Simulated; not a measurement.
# Si4Er4Al2, r2SCAN: a self-consistent calculation at fixed positions

Program: an electronic-structure code (development build), plane waves with its own PAW datasets. The cell matches entry 1526750 of the Crystallography Open Database, at 0.997 times its volume per atom.

## Input

Lengths are in Å, energies in eV and positions fractional. Keys for the starting density, mixing and convergence are left out.

```yaml
crystal:
  lattice:
    - [0.0, 5.71241998, 0.0]
    - [4.25959346, -2.85620999, 2.00319256]
    - [-8.51918693, 0.0, 4.00638513]
  atoms:
    - { symbol: Si, position: [0.04, 0.5, 0.75] }
    - { symbol: Si, position: [0.54, 0.5, 0.25] }
    - { symbol: Si, position: [0.46, 0.5, 0.75] }
    - { symbol: Si, position: [0.96, 0.5, 0.25] }
    - { symbol: Er, position: [0.10609, 0.21218, 0.39391] }
    - { symbol: Er, position: [0.60609, 0.21218, 0.89391] }
    - { symbol: Er, position: [0.39391, 0.78782, 0.10609] }
    - { symbol: Er, position: [0.89391, 0.78782, 0.60609] }
    - { symbol: Al, position: [0.0, 0.0, 0.0] }
    - { symbol: Al, position: [0.5, 0.0, 0.5] }
kpoints:
  mp_grid: { grid: [4, 5, 3], shift: [0.5, 0.0, 0.5] }
magnetization:
  spin_polarized: true
scf:
  occupations: { method: fermi_dirac }
hamiltonian:
  pseudopotentials: { kind: paw }
  xc: r2scan
basis:
  ecutwfc: 500
```

## Result

- Free energy: -52043.0386 eV per cell, -5204.3039 eV per atom (its zero depends on the PAW datasets)
- Energy extrapolated to zero smearing: -52042.9544 eV per cell
- Valence electrons: 110
- k-points at the start of the run: 30 (the crystal's symmetry wasn't imposed)
- Spin: collinear
- Total spin moment of the cell: about 0.0 μB

Electrons near each atom are the smooth valence density's integral over a sphere (radii in Å: Si 1.40, Er 1.40, Al 1.40). The spheres may overlap, only waves up to 11 Å⁻¹ are summed, and the values aren't ionic charges. The spin moments are the program's own, from other spheres that don't overlap.

| Atom | Electrons | Spin moment, μB |
|---|---|---|
| Si 1 | 3.55 | 0.00 |
| Si 2 | 3.55 | 0.00 |
| Si 3 | 3.55 | 0.00 |
| Si 4 | 3.55 | 0.00 |
| Er 5 | 19.90 | -3.00 |
| Er 6 | 19.90 | -3.00 |
| Er 7 | 19.90 | 3.00 |
| Er 8 | 19.90 | 3.00 |
| Al 9 | 2.17 | 0.00 |
| Al 10 | 2.17 | 0.00 |

Long-wave Fourier components of the smooth valence density, as its integral over the cell times exp(-iG·r), in electrons:

| h k l | d, Å | Re | Im |
|---|---|---|---|
| 1 0 -1 | 4.745 | -16.3 | 0.00 |
| 1 -1 1 | 4.745 | -16.3 | 0.00 |
| 0 1 -2 | 4.260 | -50.4 | 0.00 |
| 0 0 2 | 3.626 | 10.2 | 0.00 |
| 0 1 0 | 3.626 | 10.2 | 0.00 |
| 1 0 1 | 3.280 | -57.9 | 0.00 |
| 1 -1 -1 | 3.280 | -57.9 | 0.00 |
| 2 -1 0 | 2.856 | 52.9 | 0.00 |
| 1 0 -3 | 2.599 | 46.9 | 0.00 |
| 1 -1 3 | 2.599 | 46.9 | 0.00 |
| 1 1 -1 | 2.599 | 46.9 | 0.00 |
| 1 -2 1 | 2.599 | 46.9 | 0.00 |
| 1 1 -3 | 2.543 | 32.8 | 0.00 |
| 1 -2 3 | 2.543 | 32.8 | 0.00 |

This state isn't known to be the ground state. An open f shell has many self-consistent states, and a run often ends in a higher one.
